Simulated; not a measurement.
# CsSb2O4, PBEsol: a self-consistent calculation at fixed positions

Program: an electronic-structure code (development build), plane waves with its own PAW datasets. The cell is a crystal's, with a point defect. It was generated, and needn't be a real material.

## Input

Lengths are in Å, energies in eV and positions fractional. Keys for the starting density, mixing and convergence are left out.

```yaml
crystal:
  lattice:
    - [3.960674, 4.867397, 0.005656]
    - [4.025412, -4.921072, 0.063777]
    - [2.863895, 0.008635, -4.684343]
  atoms:
    - { symbol: Cs, position: [0.352757, 0.648173, 0.251414] }
    - { symbol: Sb, position: [0.080517, 0.91869, 0.751508] }
    - { symbol: Sb, position: [0.924387, 0.084482, 0.24943] }
    - { symbol: O, position: [0.78231, 0.880607, 0.709758] }
    - { symbol: O, position: [0.13239, 0.218188, 0.798335] }
    - { symbol: O, position: [0.210836, 0.129742, 0.306405] }
    - { symbol: O, position: [0.880032, 0.784358, 0.202808] }
kpoints:
  mp_grid: { grid: [3, 3, 4], shift: [0.0, 0.0, 0.0] }
magnetization:
  spin_polarized: false
scf:
  occupations: { method: tetrahedron }
  lower_state_search: "off"
hamiltonian:
  pseudopotentials: { kind: paw }
  xc: pbesol
basis:
  ecutwfc: 420
```

## Result

- Free energy: -20643.8979 eV per cell, -2949.1283 eV per atom (its zero depends on the PAW datasets)
- Valence electrons: 63
- k-points at the start of the run: 19
- Spin: not polarised

Electrons near each atom are the smooth valence density's integral over a sphere (radii in Å: Cs 1.40, Sb 1.40, O 0.95). The spheres may overlap, only waves up to 11 Å⁻¹ are summed, and the values aren't ionic charges.

| Atom | Electrons |
|---|---|
| Cs 1 | 6.69 |
| Sb 2 | 13.48 |
| Sb 3 | 13.47 |
| O 4 | 5.65 |
| O 5 | 5.63 |
| O 6 | 5.68 |
| O 7 | 5.63 |

Long-wave Fourier components of the smooth valence density, as its integral over the cell times exp(-iG·r), in electrons:

| h k l | d, Å | Re | Im |
|---|---|---|---|
| 0 1 0 | 5.658 | 27.9 | 4.57 |
| 1 0 0 | 5.566 | 28.2 | -5.57 |
| 1 -1 0 | 4.894 | 29.3 | 5.58 |
| 0 1 1 | 4.716 | -5.53 | 4.07 |
| 1 0 1 | 4.715 | 5.32 | 3.06 |
| 0 0 1 | 4.709 | 0.06 | -5.33 |
| 1 1 1 | 3.875 | -0.73 | -4.40 |
| 1 1 0 | 3.425 | 12.7 | -0.20 |
| 1 -1 1 | 3.413 | 10.1 | 0.97 |
| 1 -1 -1 | 3.373 | -9.86 | -1.00 |
| 0 2 1 | 3.053 | -26.0 | 2.26 |
| 0 1 -1 | 3.047 | 2.91 | -1.82 |
| 2 0 1 | 3.023 | 25.0 | -0.34 |
| 1 0 -1 | 3.018 | -2.42 | -0.98 |

This state isn't known to be the ground state.
